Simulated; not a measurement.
# Cu2Ga2S4, r2SCAN: a self-consistent calculation at fixed positions

Program: an electronic-structure code (development build), plane waves with its own PAW datasets. The cell is a known structure type with other elements put in, then strained and with its atoms displaced. It was generated, and needn't be a real material.

## Input

Lengths are in Å, energies in eV and positions fractional. Keys for the starting density, mixing and convergence are left out.

```yaml
crystal:
  lattice:
    - [-0.031824, 5.41857, 0.031082]
    - [5.477957, -0.031824, -0.030276]
    - [2.752771, 2.662878, -5.385834]
  atoms:
    - { symbol: Cu, position: [0.056032, 0.949213, 0.007143] }
    - { symbol: Cu, position: [0.779465, 0.238341, 0.51362] }
    - { symbol: Ga, position: [0.525786, 0.476435, 0.029121] }
    - { symbol: Ga, position: [0.275366, 0.730838, 0.503671] }
    - { symbol: S, position: [0.384109, 0.378627, 0.705236] }
    - { symbol: S, position: [0.606513, 0.111729, 0.257719] }
    - { symbol: S, position: [0.828557, 0.893751, 0.790209] }
    - { symbol: S, position: [0.102115, 0.641856, 0.246355] }
kpoints:
  mp_grid: { grid: [4, 4, 4], shift: [0.5, 0.5, 0.5] }
magnetization:
  spin_polarized: false
scf:
  occupations: { method: methfessel_paxton, width: 0.1611 }
  lower_state_search: "off"
hamiltonian:
  pseudopotentials: { kind: paw }
  xc: r2scan
basis:
  ecutwfc: 500
```

## Result

- Free energy: -24469.3235 eV per cell, -3058.6654 eV per atom (its zero depends on the PAW datasets)
- Energy extrapolated to zero smearing: -24469.3235 eV per cell
- Valence electrons: 88
- k-points at the start of the run: 32
- Spin: not polarised

Electrons near each atom are the smooth valence density's integral over a sphere (radii in Å: Cu 1.40, Ga 1.40, S 1.32). The spheres may overlap, only waves up to 11 Å⁻¹ are summed, and the values aren't ionic charges.

| Atom | Electrons |
|---|---|
| Cu 1 | 19.10 |
| Cu 2 | 18.81 |
| Ga 3 | 12.11 |
| Ga 4 | 12.27 |
| S 5 | 5.50 |
| S 6 | 5.51 |
| S 7 | 5.47 |
| S 8 | 5.86 |

Long-wave Fourier components of the smooth valence density, as the integral over the cell of the density times exp(-iG·r), in electrons:

| h k l | d, Å | Re | Im |
|---|---|---|---|
| 0 0 1 | 5.386 | -0.41 | -1.39 |
| 0 1 1 | 4.904 | 9.12 | 12.6 |
| 1 0 0 | 4.862 | 5.41 | 2.81 |
| 0 1 0 | 4.861 | 6.09 | -2.05 |
| 1 0 1 | 4.818 | 3.59 | -8.12 |
| 1 -1 0 | 3.874 | -3.24 | -5.84 |
| 1 1 1 | 3.830 | 0.09 | 0.87 |
| 1 -1 -1 | 3.169 | 46.7 | -25.5 |
| 1 -1 1 | 3.122 | 40.0 | -10.8 |
| 1 1 0 | 3.122 | 47.0 | 8.58 |
| 1 1 2 | 3.121 | 47.5 | -20.9 |
| 0 1 2 | 3.018 | 1.28 | 1.76 |
| 1 0 -1 | 3.009 | 6.22 | -8.52 |
| 0 1 -1 | 2.988 | 4.58 | 9.15 |

This state isn't known to be the ground state.
